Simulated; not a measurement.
# K2ScF5Na, r2SCAN: a self-consistent calculation at fixed positions

Program: an electronic-structure code (development build), plane waves with its own PAW datasets. The cell is a crystal's, with a point defect. It was generated, and needn't be a real material.

## Input

Lengths are in Å, energies in eV and positions fractional. Keys for the starting density, mixing and convergence are left out.

```yaml
crystal:
  lattice:
    - [0.001637, 4.215598, 4.21799]
    - [4.233253, -0.053415, 4.273043]
    - [4.160374, 4.197771, 0.019464]
  atoms:
    - { symbol: K, position: [0.24169, 0.269068, 0.246201] }
    - { symbol: K, position: [0.75086, 0.76877, 0.729968] }
    - { symbol: Sc, position: [0.020353, 0.986615, 0.001632] }
    - { symbol: F, position: [0.234608, 0.762557, 0.25392] }
    - { symbol: F, position: [0.254719, 0.751827, 0.777264] }
    - { symbol: F, position: [0.75642, 0.238559, 0.785617] }
    - { symbol: F, position: [0.204161, 0.279317, 0.759512] }
    - { symbol: F, position: [0.769542, 0.778252, 0.21017] }
    - { symbol: Na, position: [0.467545, 0.530949, 0.499078] }
kpoints:
  mp_grid: { grid: [4, 4, 4], shift: [0.5, 0.5, 0.0] }
magnetization:
  spin_polarized: false
scf:
  occupations: { method: fermi_dirac }
  lower_state_search: "off"
hamiltonian:
  pseudopotentials: { kind: paw }
  xc: r2scan
basis:
  ecutwfc: 500
```

## Result

- Free energy: -10776.7816 eV per cell, -1197.4202 eV per atom (its zero depends on the PAW datasets)
- Energy extrapolated to zero smearing: -10776.7396 eV per cell
- Valence electrons: 73
- k-points at the start of the run: 32
- Spin: not polarised

Electrons near each atom are the smooth valence density's integral over a sphere (radii in Å: K 1.40, Sc 1.40, F 0.96, Na 1.40). The spheres may overlap, only waves up to 11 Å⁻¹ are summed, and the values aren't ionic charges.

| Atom | Electrons |
|---|---|
| K 1 | 7.82 |
| K 2 | 7.82 |
| Sc 3 | 10.23 |
| F 4 | 6.77 |
| F 5 | 6.78 |
| F 6 | 6.74 |
| F 7 | 6.75 |
| F 8 | 6.76 |
| Na 9 | 8.62 |

Long-wave Fourier components of the smooth valence density, as its integral over the cell times exp(-iG·r), in electrons:

| h k l | d, Å | Re | Im |
|---|---|---|---|
| 0 1 0 | 4.945 | 1.75 | 8.57 |
| 1 1 1 | 4.862 | 4.09 | 5.56 |
| 1 0 0 | 4.859 | 4.45 | -8.72 |
| 0 0 1 | 4.832 | 4.28 | 6.16 |
| 1 1 0 | 4.235 | 9.25 | 2.26 |
| 1 0 1 | 4.233 | 8.59 | 1.38 |
| 0 1 1 | 4.195 | 20.9 | -1.83 |
| 1 2 1 | 3.007 | 17.5 | -0.29 |
| 0 1 -1 | 3.006 | 6.78 | -0.08 |
| 1 -1 0 | 3.005 | 16.2 | 5.34 |
| 2 1 1 | 2.982 | 6.50 | -1.06 |
| 1 1 2 | 2.955 | 17.9 | 5.78 |
| 1 0 -1 | 2.955 | 17.6 | 1.11 |
| 1 2 0 | 2.574 | -1.68 | 7.05 |

This state isn't known to be the ground state.
